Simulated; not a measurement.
# RhMn3N, r2SCAN50: a self-consistent calculation at fixed positions

Program: an electronic-structure code (development build), plane waves with its own PAW datasets. The cell is a known structure type with other elements put in, then strained and with its atoms displaced. It was generated, and needn't be a real material.

## Input

Lengths are in Å, energies in eV and positions fractional. Keys for the starting density, mixing and convergence are left out.

```yaml
crystal:
  lattice:
    - [4.008229, 0.005156, -0.010679]
    - [0.005156, 3.968973, -0.000944]
    - [-0.010679, -0.000944, 3.960973]
  atoms:
    - { symbol: Rh, position: [0.998465, 0.028823, 0.98591], spin: 1.0 }
    - { symbol: Mn, position: [0.012723, 0.465002, 0.541951], spin: -4.5 }
    - { symbol: Mn, position: [0.502398, 0.955942, 0.513789], spin: 4.5 }
    - { symbol: Mn, position: [0.556847, 0.530906, 0.969278], spin: -4.5 }
    - { symbol: "N", position: [0.489799, 0.490584, 0.502802] }
kpoints:
  mp_grid: { grid: [5, 5, 5], shift: [0, 0, 0] }
magnetization:
  spin_polarized: true
scf:
  occupations: { method: fermi_dirac, width: 0.0132 }
hamiltonian:
  pseudopotentials: { kind: paw }
  xc: r2scan50
basis:
  ecutwfc: 500
```

## Result

- Free energy: -18502.8869 eV per cell, -3700.5774 eV per atom (its zero depends on the PAW datasets)
- Energy extrapolated to zero smearing: -18502.8869 eV per cell
- Valence electrons: 67
- k-points at the start of the run: 63
- Spin: collinear
- Total spin moment of the cell: about 4.7 μB

Electrons near each atom are the smooth valence density's integral over a sphere (radii in Å: Rh 1.40, Mn 1.40, N 1.02). The spheres may overlap, only waves up to 11 Å⁻¹ are summed, and the values aren't ionic charges. The spin moments are the program's own, from other spheres that don't overlap.

| Atom | Electrons | Spin moment, μB |
|---|---|---|
| Rh 1 | 16.45 | 0.60 |
| Mn 2 | 14.70 | 3.75 |
| Mn 3 | 14.75 | 3.65 |
| Mn 4 | 14.77 | -3.68 |
| N 5 | 5.28 | -0.09 |

Long-wave Fourier components of the smooth valence density, as the integral over the cell of the density times exp(-iG·r), in electrons:

| h k l | d, Å | Re | Im |
|---|---|---|---|
| 1 0 0 | 4.008 | -2.18 | 3.30 |
| 0 1 0 | 3.969 | -3.05 | 0.37 |
| 0 0 1 | 3.961 | -2.68 | 7.71 |
| 1 0 -1 | 2.825 | 5.17 | 3.58 |
| 1 1 0 | 2.824 | 2.34 | -10.5 |
| 1 -1 0 | 2.817 | 4.07 | 6.19 |
| 1 0 1 | 2.810 | 4.14 | 5.20 |
| 0 1 -1 | 2.804 | 3.41 | 2.34 |
| 0 1 1 | 2.803 | 3.67 | -3.08 |
| 1 1 -1 | 2.304 | 27.4 | -1.98 |
| 1 -1 -1 | 2.299 | 30.4 | -4.30 |
| 1 1 1 | 2.295 | 30.4 | -3.47 |
| 1 -1 1 | 2.292 | 28.7 | -5.17 |
| 2 0 0 | 2.004 | 29.6 | -5.98 |

This state isn't known to be the ground state.
